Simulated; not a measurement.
# NbKO3, r2SCAN +U with spin-orbit coupling: a self-consistent calculation at fixed positions

Program: an electronic-structure code (development build), plane waves with its own PAW datasets. The cell is strained, with displaced atoms. It was generated, and needn't be a real material.

## Input

Lengths are in Å, energies in eV and positions fractional. Keys for the starting density, mixing and convergence are left out.

```yaml
crystal:
  lattice:
    - [-2.658891, -0.045046, 2.799647]
    - [-0.000913, -3.88724, 0.061636]
    - [2.742524, -0.043736, 2.882945]
  atoms:
    - { symbol: Nb, position: [0.977584, 0.005505, 0.979273], spin: 1, spin_axis: [0.6892, -0.01099, 0.72449] }
    - { symbol: K, position: [0.503346, 0.492693, 0.512367] }
    - { symbol: O, position: [0.03948, 0.494839, 0.023835] }
    - { symbol: O, position: [0.021503, 0.999492, 0.532074] }
    - { symbol: O, position: [0.528459, 0.013105, 0.041422] }
kpoints:
  mp_grid: { grid: [5, 5, 5], shift: [0.0, 0.5, 0.5] }
magnetization:
  noncollinear: true
  spin_orbit: true
scf:
  occupations: { method: fermi_dirac, width: 0.0414 }
hamiltonian:
  pseudopotentials: { kind: paw_fr }
  xc: r2scan
  hubbard:
    projectors: all-electron-ortho-atomic
    sites: [{ species: Nb, l: d, u_eff: 3.31 }]
basis:
  ecutwfc: 500
```

## Result

- Free energy: -7807.8218 eV per cell, -1561.5644 eV per atom (its zero depends on the PAW datasets)
- Energy extrapolated to zero smearing: -7807.8218 eV per cell
- Valence electrons: 40
- k-points at the start of the run: 125
- Spin: spinor wavefunctions, with every site's spin moment under 0.01 μB

Electrons near each atom are the smooth valence density's integral over a sphere (radii in Å: Nb 1.40, K 1.40, O 0.95). The spheres may overlap, only waves up to 11 Å⁻¹ are summed, and the values aren't ionic charges.

| Atom | Electrons |
|---|---|
| Nb 1 | 12.68 |
| K 2 | 7.98 |
| O 3 | 5.86 |
| O 4 | 5.89 |
| O 5 | 5.94 |

Eigenvalues of the Hubbard occupation matrices (spin and orbital together):

- Nb 1 4d: 0.26 0.26 0.28 0.28 0.29 0.29 0.35 0.35 0.36 0.36

Long-wave Fourier components of the smooth valence density, as the integral over the cell of the density times exp(-iG·r), in electrons:

| h k l | d, Å | Re | Im |
|---|---|---|---|
| 0 0 1 | 3.973 | 7.18 | 0.53 |
| 0 1 0 | 3.886 | 7.20 | -1.16 |
| 1 0 0 | 3.855 | 7.05 | 0.27 |
| 1 0 1 | 2.839 | 6.70 | 2.90 |
| 0 1 1 | 2.808 | 6.32 | 0.38 |
| 1 1 0 | 2.768 | 6.55 | 2.27 |
| 0 1 -1 | 2.749 | 6.30 | -1.36 |
| 1 -1 0 | 2.707 | 6.23 | 1.78 |
| 1 0 -1 | 2.700 | 6.16 | -0.73 |
| 1 1 1 | 2.328 | -9.27 | 5.79 |
| 1 -1 1 | 2.259 | -9.17 | 5.93 |
| 1 1 -1 | 2.218 | -9.53 | -0.48 |
| 1 -1 -1 | 2.216 | -9.48 | -0.17 |
| 0 0 2 | 1.987 | 14.9 | -3.18 |

This state isn't known to be the ground state.
